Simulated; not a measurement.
# PtF6Ho, PBE: a self-consistent calculation at fixed positions

Program: an electronic-structure code (development build), plane waves with its own PAW datasets. The cell is a known structure type with other elements put in, then strained and with its atoms displaced. It was generated, and needn't be a real material.

## Input

Lengths are in Å, energies in eV and positions fractional. Keys for the starting density, mixing and convergence are left out.

```yaml
crystal:
  lattice:
    - [5.451003, 0.048642, -0.25997]
    - [-2.683376, 4.618561, 0.170152]
    - [-2.955884, 1.566915, 5.102521]
  atoms:
    - { symbol: Pt, position: [0.012841, 0.030207, 0.001116] }
    - { symbol: F, position: [0.268085, 0.168569, 0.740562] }
    - { symbol: F, position: [0.902472, 0.351603, 0.795683] }
    - { symbol: F, position: [0.675455, 0.733286, 0.837211] }
    - { symbol: F, position: [0.76523, 0.900685, 0.202458] }
    - { symbol: F, position: [0.091127, 0.626028, 0.203165] }
    - { symbol: F, position: [0.41134, 0.324074, 0.188633] }
    - { symbol: Ho, position: [0.516909, 0.534218, 0.507039] }
kpoints:
  mp_grid: { grid: [4, 4, 4], shift: [0.0, 0.0, 0.0] }
magnetization:
  spin_polarized: false
scf:
  occupations: { method: fermi_dirac }
  lower_state_search: "off"
hamiltonian:
  pseudopotentials: { kind: paw }
  xc: pbe
basis:
  ecutwfc: 420
```

## Result

- Free energy: -28690.8975 eV per cell, -3586.3622 eV per atom (its zero depends on the PAW datasets)
- Energy extrapolated to zero smearing: -28690.5153 eV per cell
- Valence electrons: 81
- k-points at the start of the run: 36
- Spin: not polarised

Electrons near each atom are the smooth valence density's integral over a sphere (radii in Å: Pt 1.40, F 0.96, Ho 1.40). The spheres may overlap, only waves up to 11 Å⁻¹ are summed, and the values aren't ionic charges.

| Atom | Electrons |
|---|---|
| Pt 1 | 17.70 |
| F 2 | 6.70 |
| F 3 | 6.91 |
| F 4 | 6.75 |
| F 5 | 6.72 |
| F 6 | 6.73 |
| F 7 | 6.67 |
| Ho 8 | 18.99 |

Long-wave Fourier components of the smooth valence density, as its integral over the cell times exp(-iG·r), in electrons:

| h k l | d, Å | Re | Im |
|---|---|---|---|
| 0 0 1 | 4.941 | 8.31 | 0.41 |
| 1 -1 -1 | 4.558 | -0.23 | -0.61 |
| 1 0 0 | 4.410 | -0.66 | 3.07 |
| 0 1 0 | 4.406 | -6.14 | -0.85 |
| 1 0 -1 | 4.128 | 31.1 | 0.82 |
| 0 1 1 | 3.968 | 32.9 | -3.29 |
| 1 -1 0 | 3.784 | 35.9 | 3.58 |
| 1 -1 -2 | 3.038 | 23.1 | 5.64 |
| 0 1 -1 | 2.870 | 14.6 | -2.79 |
| 1 0 1 | 2.816 | 20.5 | 1.34 |
| 2 -1 -1 | 2.715 | 7.27 | 2.79 |
| 1 1 0 | 2.711 | 8.11 | -1.94 |
| 1 -2 -1 | 2.667 | 7.49 | 7.31 |
| 1 0 -2 | 2.601 | 0.94 | -0.55 |

This state isn't known to be the ground state.
